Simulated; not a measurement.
# NaBr, r2SCAN: a self-consistent calculation at fixed positions

Program: an electronic-structure code (development build), plane waves with its own PAW datasets. The cell is disordered. It was generated, and needn't be a real material.

## Input

Lengths are in Å, energies in eV and positions fractional. Keys for the starting density, mixing and convergence are left out.

```yaml
crystal:
  lattice:
    - [4.294371, 0.511817, -0.151188]
    - [0.151279, 3.118423, -0.403535]
    - [0.281231, 0.850081, 4.087344]
  atoms:
    - { symbol: Na, position: [0.717249, 0.552307, 0.720362] }
    - { symbol: Br, position: [0.162338, 0.832029, 0.18282] }
kpoints:
  mp_grid: { grid: [4, 6, 4], shift: [0.0, 0.0, 0.5] }
magnetization:
  spin_polarized: false
scf:
  occupations: { method: fermi_dirac }
  lower_state_search: "off"
hamiltonian:
  pseudopotentials: { kind: paw }
  xc: r2scan
basis:
  ecutwfc: 500
```

## Result

- Free energy: -4284.0747 eV per cell, -2142.0374 eV per atom (its zero depends on the PAW datasets)
- Energy extrapolated to zero smearing: -4284.0747 eV per cell
- Valence electrons: 16
- k-points at the start of the run: 48
- Spin: not polarised

Electrons near each atom are the smooth valence density's integral over a sphere (radii in Å: Na 1.40, Br 1.40). The spheres may overlap, only waves up to 11 Å⁻¹ are summed, and the values aren't ionic charges.

| Atom | Electrons |
|---|---|
| Na 1 | 8.13 |
| Br 2 | 6.13 |

Long-wave Fourier components of the smooth valence density, as the integral over the cell of the density times exp(-iG·r), in electrons:

| h k l | d, Å | Re | Im |
|---|---|---|---|
| 1 0 0 | 4.261 | 0.98 | 3.24 |
| 0 0 1 | 4.167 | 0.54 | 3.03 |
| 0 1 0 | 3.095 | -4.87 | 4.90 |
| 1 0 1 | 3.047 | -7.82 | -4.98 |
| 1 0 -1 | 2.916 | 9.22 | 0.47 |
| 1 1 0 | 2.728 | 1.57 | -6.28 |
| 0 1 1 | 2.573 | 1.12 | -6.37 |
| 0 1 -1 | 2.404 | 2.01 | 6.58 |
| 1 1 1 | 2.384 | 6.71 | -1.04 |
| 1 -1 0 | 2.327 | 2.32 | -6.39 |
| 1 1 -1 | 2.193 | -5.01 | 2.81 |
| 2 0 0 | 2.130 | -5.57 | -3.12 |
| 0 0 2 | 2.083 | -5.72 | -2.68 |
| 1 -1 -1 | 2.058 | -4.63 | -2.56 |

This state isn't known to be the ground state.
